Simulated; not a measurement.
# SmCo2Si2, r2SCAN: a self-consistent calculation at fixed positions

Program: an electronic-structure code (development build), plane waves with its own PAW datasets. The cell is a known structure type with other elements put in, at an estimated volume. It was generated, and needn't be a real material.

## Input

Lengths are in Å, energies in eV and positions fractional. Keys for the starting density, mixing and convergence are left out.

```yaml
crystal:
  lattice:
    - [0.0, 3.853766, 0.0]
    - [3.853766, 0.0, 0.0]
    - [1.926883, 1.926883, -5.058001]
  atoms:
    - { symbol: Sm, position: [0.0, 0.0, 0.0] }
    - { symbol: Co, position: [0.75, 0.25, 0.5] }
    - { symbol: Co, position: [0.25, 0.75, 0.5] }
    - { symbol: Si, position: [0.375, 0.375, 0.25] }
    - { symbol: Si, position: [0.625, 0.625, 0.75] }
kpoints:
  mp_grid: { grid: [5, 5, 4], shift: [0.0, 0.0, 0.0] }
magnetization:
  spin_polarized: false
scf:
  occupations: { method: methfessel_paxton, width: 0.0814 }
hamiltonian:
  pseudopotentials: { kind: paw }
  xc: r2scan
basis:
  ecutwfc: 500
```

## Result

- Free energy: -19797.5497 eV per cell, -3959.5099 eV per atom (its zero depends on the PAW datasets)
- Energy extrapolated to zero smearing: -19797.5506 eV per cell
- Valence electrons: 58
- k-points at the start of the run: 51 (the crystal's symmetry wasn't imposed)
- Spin: not polarised

Electrons near each atom are the smooth valence density's integral over a sphere (radii in Å: Sm 1.40, Co 1.39, Si 1.40). The spheres may overlap, only waves up to 11 Å⁻¹ are summed, and the values aren't ionic charges.

| Atom | Electrons |
|---|---|
| Sm 1 | 13.81 |
| Co 2 | 17.09 |
| Co 3 | 17.09 |
| Si 4 | 3.81 |
| Si 5 | 3.81 |

Long-wave Fourier components of the smooth valence density, as its integral over the cell times exp(-iG·r), in electrons:

| h k l | d, Å | Re | Im |
|---|---|---|---|
| 0 0 1 | 5.058 | -17.9 | 0.00 |
| 0 1 0 | 3.601 | 7.81 | 0.00 |
| 0 1 1 | 3.601 | 7.81 | 0.00 |
| 1 0 0 | 3.601 | 7.82 | 0.00 |
| 1 0 1 | 3.601 | 7.82 | 0.00 |
| 1 1 1 | 2.725 | -14.6 | 0.00 |
| 1 -1 0 | 2.725 | -14.6 | 0.00 |
| 0 1 2 | 2.538 | 8.03 | 0.00 |
| 0 1 -1 | 2.538 | 8.03 | 0.00 |
| 1 0 2 | 2.538 | 8.03 | 0.00 |
| 1 0 -1 | 2.538 | 8.03 | 0.00 |
| 0 0 2 | 2.529 | 28.7 | 0.00 |
| 1 1 0 | 2.399 | 28.7 | 0.00 |
| 1 1 2 | 2.399 | 28.7 | 0.00 |

This state isn't known to be the ground state.
